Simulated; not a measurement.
# W2Cd2O8, a composed functional: a self-consistent calculation at fixed positions

Program: an electronic-structure code (development build), plane waves with its own PAW datasets. The cell is strained, with displaced atoms. It was generated, and needn't be a real material.

## Input

Lengths are in Å, energies in eV and positions fractional. Keys for the starting density, mixing and convergence are left out.

```yaml
crystal:
  lattice:
    - [4.973919, -0.065211, 0.087483]
    - [-0.075982, 5.849824, 0.028838]
    - [-0.044777, 0.026694, 4.947661]
  atoms:
    - { symbol: W, position: [0.012674, 0.166757, 0.254126] }
    - { symbol: W, position: [0.020826, 0.819905, 0.753152] }
    - { symbol: Cd, position: [0.501105, 0.311393, 0.746316] }
    - { symbol: Cd, position: [0.508876, 0.703972, 0.237715] }
    - { symbol: O, position: [0.252774, 0.373458, 0.377328] }
    - { symbol: O, position: [0.75329, 0.386619, 0.116829] }
    - { symbol: O, position: [0.752215, 0.623139, 0.613128] }
    - { symbol: O, position: [0.243303, 0.62373, 0.871074] }
    - { symbol: O, position: [0.202103, 0.088795, 0.952923] }
    - { symbol: O, position: [0.782409, 0.110376, 0.546866] }
    - { symbol: O, position: [0.785737, 0.910647, 0.027661] }
    - { symbol: O, position: [0.210181, 0.901999, 0.438079] }
kpoints:
  mp_grid: { grid: [4, 3, 4], shift: [0.5, 0.5, 0.0] }
magnetization:
  spin_polarized: false
scf:
  occupations: { method: fermi_dirac }
  lower_state_search: "off"
hamiltonian:
  pseudopotentials: { kind: paw }
  xc: { exchange: b88, correlation: lda }
basis:
  ecutwfc: 420
```

## Result

- Free energy: -42284.7173 eV per cell, -3523.7264 eV per atom (its zero depends on the PAW datasets)
- Energy extrapolated to zero smearing: -42284.7173 eV per cell
- Valence electrons: 116
- k-points at the start of the run: 24
- Spin: not polarised

Electrons near each atom are the smooth valence density's integral over a sphere (radii in Å: W 1.40, Cd 1.40, O 0.95). The spheres may overlap, only waves up to 11 Å⁻¹ are summed, and the values aren't ionic charges.

| Atom | Electrons |
|---|---|
| W 1 | 13.56 |
| W 2 | 13.77 |
| Cd 3 | 18.81 |
| Cd 4 | 18.81 |
| O 5 | 5.80 |
| O 6 | 5.69 |
| O 7 | 5.74 |
| O 8 | 5.88 |
| O 9 | 5.92 |
| O 10 | 5.83 |
| O 11 | 5.87 |
| O 12 | 5.88 |

Long-wave Fourier components of the smooth valence density, as its integral over the cell times exp(-iG·r), in electrons:

| h k l | d, Å | Re | Im |
|---|---|---|---|
| 0 1 0 | 5.848 | 0.89 | 0.79 |
| 1 0 0 | 4.973 | -7.34 | -0.76 |
| 0 0 1 | 4.947 | 0.92 | 0.24 |
| 1 -1 0 | 3.838 | 21.8 | -1.47 |
| 0 1 1 | 3.797 | 7.28 | 0.29 |
| 0 1 -1 | 3.757 | -6.29 | 4.05 |
| 1 1 0 | 3.741 | 22.0 | -1.64 |
| 1 0 1 | 3.523 | 0.10 | 0.32 |
| 1 0 -1 | 3.492 | -0.58 | 0.01 |
| 1 -1 -1 | 3.033 | -35.7 | 2.87 |
| 1 -1 1 | 3.032 | 37.5 | -0.38 |
| 1 1 1 | 3.003 | -38.4 | 1.70 |
| 1 1 -1 | 2.965 | 37.8 | -3.96 |
| 0 2 0 | 2.924 | -21.7 | 1.15 |

This state isn't known to be the ground state.
